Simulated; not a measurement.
# AuPbTb, r2SCAN: a self-consistent calculation at fixed positions

Program: an electronic-structure code (development build), plane waves with its own PAW datasets. The cell is disordered. It was generated, and needn't be a real material.

## Input

Lengths are in Å, energies in eV and positions fractional. Keys for the starting density, mixing and convergence are left out.

```yaml
crystal:
  lattice:
    - [4.265157, 0.419475, 0.329161]
    - [-0.199949, 4.199226, -0.936222]
    - [-0.520208, -0.510225, 4.773817]
  atoms:
    - { symbol: Au, position: [0.445329, 0.504156, 0.398187] }
    - { symbol: Pb, position: [0.47584, 0.863494, 0.999659] }
    - { symbol: Tb, position: [0.950237, 0.072536, 0.599276] }
kpoints:
  mp_grid: { grid: [4, 5, 4], shift: [0.5, 0.5, 0.5] }
magnetization:
  spin_polarized: false
scf:
  occupations: { method: fermi_dirac }
  lower_state_search: standard
hamiltonian:
  pseudopotentials: { kind: paw }
  xc: r2scan
basis:
  ecutwfc: 500
```

## Result

- Free energy: -35037.0897 eV per cell, -11679.0299 eV per atom (its zero depends on the PAW datasets)
- Energy extrapolated to zero smearing: -35036.9875 eV per cell
- Valence electrons: 52
- k-points at the start of the run: 40
- Spin: not polarised

Electrons near each atom are the smooth valence density's integral over a sphere (radii in Å: Au 1.40, Pb 1.40, Tb 1.40). The spheres may overlap, only waves up to 11 Å⁻¹ are summed, and the values aren't ionic charges.

| Atom | Electrons |
|---|---|
| Au 1 | 17.92 |
| Pb 2 | 12.17 |
| Tb 3 | 16.73 |

Long-wave Fourier components of the smooth valence density, as its integral over the cell times exp(-iG·r), in electrons:

| h k l | d, Å | Re | Im |
|---|---|---|---|
| 0 0 1 | 4.584 | -13.8 | -0.49 |
| 1 0 0 | 4.294 | -10.3 | -2.13 |
| 0 1 0 | 4.090 | 4.51 | 1.63 |
| 0 1 -1 | 3.674 | 3.65 | -3.83 |
| 1 0 -1 | 3.187 | -3.19 | -14.5 |
| 1 0 1 | 3.083 | -12.1 | 12.4 |
| 1 1 0 | 2.992 | 18.6 | -4.28 |
| 1 -1 0 | 2.932 | 13.4 | 16.8 |
| 1 1 -1 | 2.856 | -24.3 | -7.60 |
| 1 -1 1 | 2.732 | -21.5 | -6.28 |
| 0 1 1 | 2.666 | 7.79 | 20.4 |
| 0 1 -2 | 2.334 | 7.81 | 19.2 |
| 0 0 2 | 2.292 | 10.7 | -0.46 |
| 1 -1 -1 | 2.271 | -13.8 | -3.31 |

This state isn't known to be the ground state.
